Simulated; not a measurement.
# CoF3Rb, PBE +U: a self-consistent calculation at fixed positions

Program: an electronic-structure code (development build), plane waves with its own PAW datasets. The cell is a known structure type with other elements put in, at an estimated volume. It was generated, and needn't be a real material.

## Input

Lengths are in Å, energies in eV and positions fractional. Keys for the starting density, mixing and convergence are left out.

```yaml
crystal:
  lattice:
    - [4.05266981, 0.0, 0.0]
    - [0.0, 4.05266981, 0.0]
    - [0.0, 0.0, 4.05266981]
  atoms:
    - { symbol: Co, position: [0.0, 0.0, 0.0], spin: 3.0 }
    - { symbol: F, position: [0.5, 0.0, 0.0] }
    - { symbol: F, position: [0.0, 0.5, 0.0] }
    - { symbol: F, position: [0.0, 0.0, 0.5] }
    - { symbol: Rb, position: [0.5, 0.5, 0.5] }
kpoints:
  mp_grid: { grid: [5, 5, 5], shift: [0.0, 0.0, 0.0] }
magnetization:
  spin_polarized: true
scf:
  occupations: { method: fermi_dirac }
hamiltonian:
  pseudopotentials: { kind: paw }
  xc: pbe
  hubbard:
    projectors: all-electron-ortho-atomic
    sites: [{ species: Co, l: d, u_eff: 4.77 }]
basis:
  ecutwfc: 420
```

## Result

- Free energy: -10820.2929 eV per cell, -2164.0586 eV per atom (its zero depends on the PAW datasets)
- Energy extrapolated to zero smearing: -10820.2929 eV per cell
- Valence electrons: 47
- k-points at the start of the run: 63 (the crystal's symmetry wasn't imposed)
- Spin: collinear
- Total spin moment of the cell: about 3.0 μB

Electrons near each atom are the smooth valence density's integral over a sphere (radii in Å: Co 1.39, F 0.96, Rb 1.40). The spheres may overlap, only waves up to 11 Å⁻¹ are summed, and the values aren't ionic charges. The spin moments are the program's own, from other spheres that don't overlap.

| Atom | Electrons | Spin moment, μB |
|---|---|---|
| Co 1 | 16.51 | 2.63 |
| F 2 | 6.75 | 0.05 |
| F 3 | 6.75 | 0.05 |
| F 4 | 6.75 | 0.05 |
| Rb 5 | 7.54 | 0.00 |

Eigenvalues of the Hubbard occupation matrices (spin up; spin down):

- Co 1 3d: 1.00 1.00 1.00 1.00 1.00; 0.03 0.08 0.08 1.00 1.00

Long-wave Fourier components of the smooth valence density, as its integral over the cell times exp(-iG·r), in electrons:

| h k l | d, Å | Re | Im |
|---|---|---|---|
| 0 0 1 | 4.053 | 14.4 | 0.00 |
| 0 1 0 | 4.053 | 14.4 | 0.00 |
| 1 0 0 | 4.053 | 14.4 | 0.00 |
| 0 1 1 | 2.866 | 10.7 | 0.00 |
| 0 1 -1 | 2.866 | 10.6 | 0.00 |
| 1 0 1 | 2.866 | 10.7 | 0.00 |
| 1 0 -1 | 2.866 | 10.6 | 0.00 |
| 1 1 0 | 2.866 | 10.7 | 0.00 |
| 1 -1 0 | 2.866 | 10.6 | 0.00 |
| 1 1 1 | 2.340 | -5.91 | 0.00 |
| 1 1 -1 | 2.340 | -5.95 | 0.00 |
| 1 -1 1 | 2.340 | -5.95 | 0.00 |
| 1 -1 -1 | 2.340 | -5.95 | 0.00 |
| 0 0 2 | 2.026 | 23.8 | 0.00 |

This state isn't known to be the ground state.
